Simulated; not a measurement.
# Sr2CuO2Cl2, BLYP +U with spin-orbit coupling: a self-consistent calculation at fixed positions

Program: an electronic-structure code (development build), plane waves with its own PAW datasets. The cell is strained, with displaced atoms. It was generated, and needn't be a real material.

## Input

Lengths are in Å, energies in eV and positions fractional. Keys for the starting density, mixing and convergence are left out.

```yaml
crystal:
  lattice:
    - [-0.001177, 3.85324, -0.005392]
    - [3.844947, -0.001177, -0.005504]
    - [1.932699, 1.936624, -7.56539]
  atoms:
    - { symbol: Sr, position: [0.409439, 0.38403, 0.214209] }
    - { symbol: Sr, position: [0.605146, 0.605652, 0.764352] }
    - { symbol: Cu, position: [0.011263, 0.995241, 0.995826], spin: 1, spin_axis: [0.24024, 0.24073, -0.94039] }
    - { symbol: O, position: [0.49598, 0.001279, 0.0002] }
    - { symbol: O, position: [0.976909, 0.509929, 0.991074] }
    - { symbol: Cl, position: [0.155784, 0.190866, 0.638657] }
    - { symbol: Cl, position: [0.837741, 0.830177, 0.352144] }
kpoints:
  mp_grid: { grid: [5, 5, 3], shift: [0.0, 0.5, 0.0] }
magnetization:
  noncollinear: true
  spin_orbit: true
scf:
  occupations: { method: fermi_dirac }
hamiltonian:
  pseudopotentials: { kind: paw_fr }
  xc: blyp
  hubbard:
    projectors: all-electron-ortho-atomic
    sites: [{ species: Cu, l: d, u_eff: 4.74 }]
basis:
  ecutwfc: 420
```

## Result

- Free energy: -17065.0597 eV per cell, -2437.8657 eV per atom (its zero depends on the PAW datasets)
- Energy extrapolated to zero smearing: -17065.0482 eV per cell
- Valence electrons: 65
- k-points at the start of the run: 75
- Spin: spinor wavefunctions, with every site's spin moment under 0.01 μB

Electrons near each atom are the smooth valence density's integral over a sphere (radii in Å: Sr 1.40, Cu 1.40, O 0.95, Cl 1.28). The spheres may overlap, only waves up to 11 Å⁻¹ are summed, and the values aren't ionic charges.

| Atom | Electrons |
|---|---|
| Sr 1 | 8.17 |
| Sr 2 | 8.13 |
| Cu 3 | 19.39 |
| O 4 | 5.72 |
| O 5 | 5.72 |
| Cl 6 | 6.34 |
| Cl 7 | 6.34 |

Eigenvalues of the Hubbard occupation matrices (spin and orbital together):

- Cu 3 3d: 0.79 0.79 0.98 0.98 1.00 1.00 1.00 1.00 1.00 1.00

Long-wave Fourier components of the smooth valence density, as the integral over the cell of the density times exp(-iG·r), in electrons:

| h k l | d, Å | Re | Im |
|---|---|---|---|
| 0 0 1 | 7.560 | 24.6 | 0.73 |
| 0 0 2 | 3.780 | 12.8 | -0.23 |
| 1 0 1 | 3.736 | 10.4 | 0.17 |
| 1 0 0 | 3.731 | 11.1 | 0.02 |
| 0 1 1 | 3.729 | 11.0 | -0.17 |
| 0 1 0 | 3.724 | 10.6 | 0.20 |
| 1 0 2 | 3.065 | 13.3 | 0.78 |
| 0 1 2 | 3.061 | 12.4 | 1.84 |
| 1 0 -1 | 3.057 | 11.4 | -1.57 |
| 0 1 -1 | 3.053 | 12.4 | 1.08 |
| 1 -1 0 | 2.723 | 19.7 | -2.53 |
| 1 1 1 | 2.721 | 19.7 | -0.53 |
| 1 1 2 | 2.563 | 1.98 | -0.69 |
| 1 -1 -1 | 2.562 | 4.27 | -2.89 |

This state isn't known to be the ground state.
